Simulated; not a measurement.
# Sn2Au4O8, PBE: a self-consistent calculation at fixed positions

Program: an electronic-structure code (development build), plane waves with its own PAW datasets. The cell is a slab in vacuum. It was generated, and needn't be a real material.

## Input

Lengths are in Å, energies in eV and positions fractional. Keys for the starting density, mixing and convergence are left out.

```yaml
crystal:
  lattice:
    - [6.55899, 0.0, 0.0]
    - [2.724154, -5.311668, 0.0]
    - [0.0, 0.0, 15.446378]
  atoms:
    - { symbol: Sn, position: [0.751815, 0.906568, 0.27766] }
    - { symbol: Sn, position: [0.853344, 0.857221, 0.016577] }
    - { symbol: Au, position: [0.053834, 0.246294, 0.308233] }
    - { symbol: Au, position: [0.280895, 0.389348, 0.145199] }
    - { symbol: Au, position: [0.77554, 0.405913, 0.14136] }
    - { symbol: Au, position: [0.295482, 0.879939, 0.14897] }
    - { symbol: O, position: [0.322942, 0.283228, 0.265158] }
    - { symbol: O, position: [0.636759, 0.161973, 0.132945] }
    - { symbol: O, position: [0.022575, 0.117955, 0.069866] }
    - { symbol: O, position: [0.450481, 0.861918, 0.034616] }
    - { symbol: O, position: [0.244342, 0.500089, 0.028204] }
    - { symbol: O, position: [0.954794, 0.593528, 0.156123] }
    - { symbol: O, position: [0.539488, 0.644663, 0.222496] }
    - { symbol: O, position: [0.107819, 0.938774, 0.256704] }
kpoints:
  mp_grid: { grid: [3, 4, 1], shift: [0.0, 0.0, 0.0] }
magnetization:
  spin_polarized: false
scf:
  occupations: { method: fermi_dirac }
  lower_state_search: "off"
hamiltonian:
  pseudopotentials: { kind: paw }
  xc: pbe
basis:
  ecutwfc: 420
```

## Result

- Free energy: -69165.3714 eV per cell, -4940.3837 eV per atom (its zero depends on the PAW datasets)
- Energy extrapolated to zero smearing: -69165.2400 eV per cell
- Valence electrons: 152
- k-points at the start of the run: 7
- Spin: not polarised

Electrons near each atom are the smooth valence density's integral over a sphere (radii in Å: Sn 1.40, Au 1.40, O 0.95). The spheres may overlap, only waves up to 11 Å⁻¹ are summed, and the values aren't ionic charges.

| Atom | Electrons |
|---|---|
| Sn 1 | 11.85 |
| Sn 2 | 11.86 |
| Au 3 | 18.06 |
| Au 4 | 18.43 |
| Au 5 | 18.19 |
| Au 6 | 18.22 |
| O 7 | 5.62 |
| O 8 | 5.57 |
| O 9 | 5.54 |
| O 10 | 5.40 |
| O 11 | 5.50 |
| O 12 | 5.69 |
| O 13 | 5.62 |
| O 14 | 5.68 |

Long-wave Fourier components of the smooth valence density, as its integral over the cell times exp(-iG·r), in electrons:

| h k l | d, Å | Re | Im |
|---|---|---|---|
| 0 0 1 | 15.446 | 63.3 | -108 |
| 0 0 2 | 7.723 | -30.8 | -57.4 |
| 1 0 0 | 5.836 | 15.9 | -9.91 |
| 1 0 1 | 5.460 | -11.8 | -13.7 |
| 1 0 -1 | 5.460 | 7.77 | 7.22 |
| 1 1 0 | 5.318 | -6.78 | -9.87 |
| 0 1 0 | 5.312 | 3.85 | -9.24 |
| 0 0 3 | 5.149 | -12.6 | -5.28 |
| 1 1 1 | 5.028 | -11.6 | 10.1 |
| 1 1 -1 | 5.028 | 18.4 | 0.50 |
| 0 1 1 | 5.023 | -17.6 | 8.10 |
| 0 1 -1 | 5.023 | 11.1 | 8.42 |
| 1 0 2 | 4.656 | -10.7 | 16.9 |
| 1 0 -2 | 4.656 | 5.38 | -5.39 |

This state isn't known to be the ground state.
